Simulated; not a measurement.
# CeSi2Os2, r2SCAN: a self-consistent calculation at fixed positions

Program: an electronic-structure code (development build), plane waves with its own PAW datasets. The cell is a known structure type with other elements put in, then strained and with its atoms displaced. It was generated, and needn't be a real material.

## Input

Lengths are in Å, energies in eV and positions fractional. Keys for the starting density, mixing and convergence are left out.

```yaml
crystal:
  lattice:
    - [-0.002253, 4.206966, 0.003568]
    - [4.194817, -0.002253, -0.005724]
    - [2.102977, 2.098184, -4.946812]
  atoms:
    - { symbol: Ce, position: [0.012421, 0.957993, 0.017489] }
    - { symbol: Si, position: [0.311869, 0.414297, 0.282977] }
    - { symbol: Si, position: [0.573844, 0.69675, 0.706275] }
    - { symbol: Os, position: [0.72946, 0.218854, 0.498774] }
    - { symbol: Os, position: [0.232362, 0.750114, 0.513737] }
kpoints:
  mp_grid: { grid: [5, 5, 4], shift: [0.0, 0.0, 0.5] }
magnetization:
  spin_polarized: false
scf:
  occupations: { method: fermi_dirac, width: 0.0146 }
  lower_state_search: standard
hamiltonian:
  pseudopotentials: { kind: paw }
  xc: r2scan
basis:
  ecutwfc: 500
```

## Result

- Free energy: -30664.2081 eV per cell, -6132.8416 eV per atom (its zero depends on the PAW datasets)
- Energy extrapolated to zero smearing: -30664.2062 eV per cell
- Valence electrons: 52
- k-points at the start of the run: 50
- Spin: not polarised

Electrons near each atom are the smooth valence density's integral over a sphere (radii in Å: Ce 1.40, Si 1.40, Os 1.40). The spheres may overlap, only waves up to 11 Å⁻¹ are summed, and the values aren't ionic charges.

| Atom | Electrons |
|---|---|
| Ce 1 | 9.32 |
| Si 2 | 4.20 |
| Si 3 | 4.90 |
| Os 4 | 15.38 |
| Os 5 | 15.39 |

Long-wave Fourier components of the smooth valence density, as its integral over the cell times exp(-iG·r), in electrons:

| h k l | d, Å | Re | Im |
|---|---|---|---|
| 0 0 1 | 4.946 | -18.9 | 0.09 |
| 1 0 0 | 3.874 | 3.85 | -1.48 |
| 1 0 1 | 3.869 | 5.76 | -1.96 |
| 0 1 1 | 3.866 | 0.94 | 1.55 |
| 0 1 0 | 3.858 | 6.23 | 2.78 |
| 1 -1 0 | 2.972 | -12.4 | -0.33 |
| 1 1 1 | 2.969 | -11.1 | -2.80 |
| 1 0 -1 | 2.597 | 3.94 | 0.40 |
| 0 1 2 | 2.596 | 7.50 | -0.12 |
| 1 0 2 | 2.593 | 2.73 | -0.50 |
| 0 1 -1 | 2.589 | 3.39 | 0.63 |
| 1 -1 -1 | 2.551 | 17.9 | -0.08 |
| 1 1 2 | 2.546 | 17.4 | 1.91 |
| 1 1 0 | 2.545 | 17.6 | 3.83 |

This state isn't known to be the ground state.
